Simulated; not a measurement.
# Tl2Sn2, PBE: a self-consistent calculation at fixed positions

Program: an electronic-structure code (development build), plane waves with its own PAW datasets. The cell is strained, with displaced atoms. It was generated, and needn't be a real material.

## Input

Lengths are in Å, energies in eV and positions fractional. Keys for the starting density, mixing and convergence are left out.

```yaml
crystal:
  lattice:
    - [4.967858, -0.010347, 0.010208]
    - [-0.010347, 4.974262, -0.013611]
    - [0.008737, -0.011648, 4.26935]
  atoms:
    - { symbol: Tl, position: [0.489141, 0.488259, 0.011176] }
    - { symbol: Sn, position: [0.011517, 0.508557, 0.512079] }
    - { symbol: Sn, position: [0.503947, 0.986388, 0.501725] }
    - { symbol: Tl, position: [0.011304, 0.996773, 0.006724] }
kpoints:
  mp_grid: { grid: [4, 4, 4], shift: [0.5, 0.0, 0.5] }
magnetization:
  spin_polarized: false
scf:
  occupations: { method: fermi_dirac }
  lower_state_search: "off"
hamiltonian:
  pseudopotentials: { kind: paw }
  xc: pbe
basis:
  ecutwfc: 420
```

## Result

- Free energy: -34936.2394 eV per cell, -8734.0599 eV per atom (its zero depends on the PAW datasets)
- Energy extrapolated to zero smearing: -34936.1962 eV per cell
- Valence electrons: 54
- k-points at the start of the run: 32
- Spin: not polarised

Electrons near each atom are the smooth valence density's integral over a sphere (radii in Å: Tl 1.40, Sn 1.40). The spheres may overlap, only waves up to 11 Å⁻¹ are summed, and the values aren't ionic charges.

| Atom | Electrons |
|---|---|
| Tl 1 | 11.32 |
| Sn 2 | 12.14 |
| Sn 3 | 12.13 |
| Tl 4 | 11.31 |

Long-wave Fourier components of the smooth valence density, as its integral over the cell times exp(-iG·r), in electrons:

| h k l | d, Å | Re | Im |
|---|---|---|---|
| 0 1 0 | 4.974 | 0.00 | 1.01 |
| 1 0 0 | 4.968 | -0.03 | -1.92 |
| 0 0 1 | 4.269 | -2.19 | -0.14 |
| 1 -1 0 | 3.522 | -2.26 | 0.40 |
| 1 1 0 | 3.508 | -2.29 | 1.32 |
| 0 1 -1 | 3.248 | 0.10 | -1.25 |
| 1 0 1 | 3.244 | 0.04 | 0.14 |
| 1 0 -1 | 3.231 | 0.07 | -1.39 |
| 0 1 1 | 3.231 | -0.05 | -1.95 |
| 1 -1 1 | 2.726 | 27.0 | -2.89 |
| 1 1 -1 | 2.712 | 26.9 | 1.40 |
| 1 1 1 | 2.709 | 26.8 | -1.24 |
| 1 -1 -1 | 2.708 | 26.9 | -0.21 |
| 0 2 0 | 2.487 | 24.2 | 1.45 |

This state isn't known to be the ground state.
